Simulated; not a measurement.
# CrF6K2Na, PBE: a self-consistent calculation at fixed positions

Program: an electronic-structure code (development build), plane waves with its own PAW datasets. The cell is a slab in vacuum. It was generated, and needn't be a real material.

## Input

Lengths are in Å, energies in eV and positions fractional. Keys for the starting density, mixing and convergence are left out.

```yaml
crystal:
  lattice:
    - [5.736161, 0.0, 0.0]
    - [-2.504375, 5.125374, 0.0]
    - [0.0, 0.0, 16.341963]
  atoms:
    - { symbol: Cr, position: [0.120403, 0.885416, 0.100715], spin: 3.0 }
    - { symbol: F, position: [0.978654, 0.027372, 0.185545], spin: 0.0 }
    - { symbol: F, position: [0.409825, 8.6e-05, 0.183872], spin: 0.0 }
    - { symbol: F, position: [0.279021, 0.711094, 0.047627], spin: 0.0 }
    - { symbol: F, position: [0.804742, 0.735953, 0.04601], spin: 0.0 }
    - { symbol: F, position: [0.248347, 0.17455, 0.048998], spin: 0.0 }
    - { symbol: F, position: [0.936359, 0.550901, 0.17966], spin: 0.0 }
    - { symbol: K, position: [0.46511, 0.55165, 0.2013], spin: 0.0 }
    - { symbol: K, position: [0.758141, 0.17361, 0.040655], spin: 0.0 }
    - { symbol: Na, position: [0.786161, 0.236656, 0.273119], spin: 0.0 }
kpoints:
  mp_grid: { grid: [4, 4, 1], shift: [0.5, 0.0, 0.0] }
magnetization:
  spin_polarized: true
scf:
  occupations: { method: fermi_dirac, width: 0.0381 }
hamiltonian:
  pseudopotentials: { kind: paw }
  xc: pbe
basis:
  ecutwfc: 420
```

## Result

- Free energy: -12798.3353 eV per cell, -1279.8335 eV per atom (its zero depends on the PAW datasets)
- Energy extrapolated to zero smearing: -12798.3232 eV per cell
- Valence electrons: 83
- k-points at the start of the run: 8
- Spin: collinear
- Total spin moment of the cell: about 2.9 μB

Electrons near each atom are the smooth valence density's integral over a sphere (radii in Å: Cr 1.40, F 0.96, K 1.40, Na 1.40). The spheres may overlap, only waves up to 11 Å⁻¹ are summed, and the values aren't ionic charges. The spin moments are the program's own, from other spheres that don't overlap.

| Atom | Electrons | Spin moment, μB |
|---|---|---|
| Cr 1 | 14.72 | 2.01 |
| F 2 | 6.71 | 0.01 |
| F 3 | 6.70 | 0.01 |
| F 4 | 6.71 | 0.03 |
| F 5 | 6.71 | 0.03 |
| F 6 | 6.77 | 0.05 |
| F 7 | 6.69 | 0.00 |
| K 8 | 7.80 | 0.00 |
| K 9 | 7.81 | 0.00 |
| Na 10 | 8.22 | 0.00 |

Long-wave Fourier components of the smooth valence density, as its integral over the cell times exp(-iG·r), in electrons:

| h k l | d, Å | Re | Im |
|---|---|---|---|
| 0 0 1 | 16.342 | 49.6 | -52.6 |
| 0 0 2 | 8.171 | -0.41 | -45.7 |
| 0 0 3 | 5.447 | -7.82 | -14.1 |
| 1 0 0 | 5.154 | 11.9 | -1.95 |
| 0 1 0 | 5.125 | 13.6 | 4.16 |
| 1 0 1 | 4.915 | 9.57 | -14.7 |
| 1 0 -1 | 4.915 | 7.88 | -0.56 |
| 0 1 1 | 4.891 | 11.5 | 2.24 |
| 0 1 -1 | 4.891 | 10.9 | 16.1 |
| 1 -1 0 | 4.852 | -4.63 | -10.9 |
| 1 -1 1 | 4.651 | -4.66 | -5.66 |
| 1 -1 -1 | 4.651 | 7.99 | -14.8 |
| 1 0 2 | 4.359 | -8.04 | -17.0 |
| 1 0 -2 | 4.359 | 13.3 | 1.77 |

This state isn't known to be the ground state.
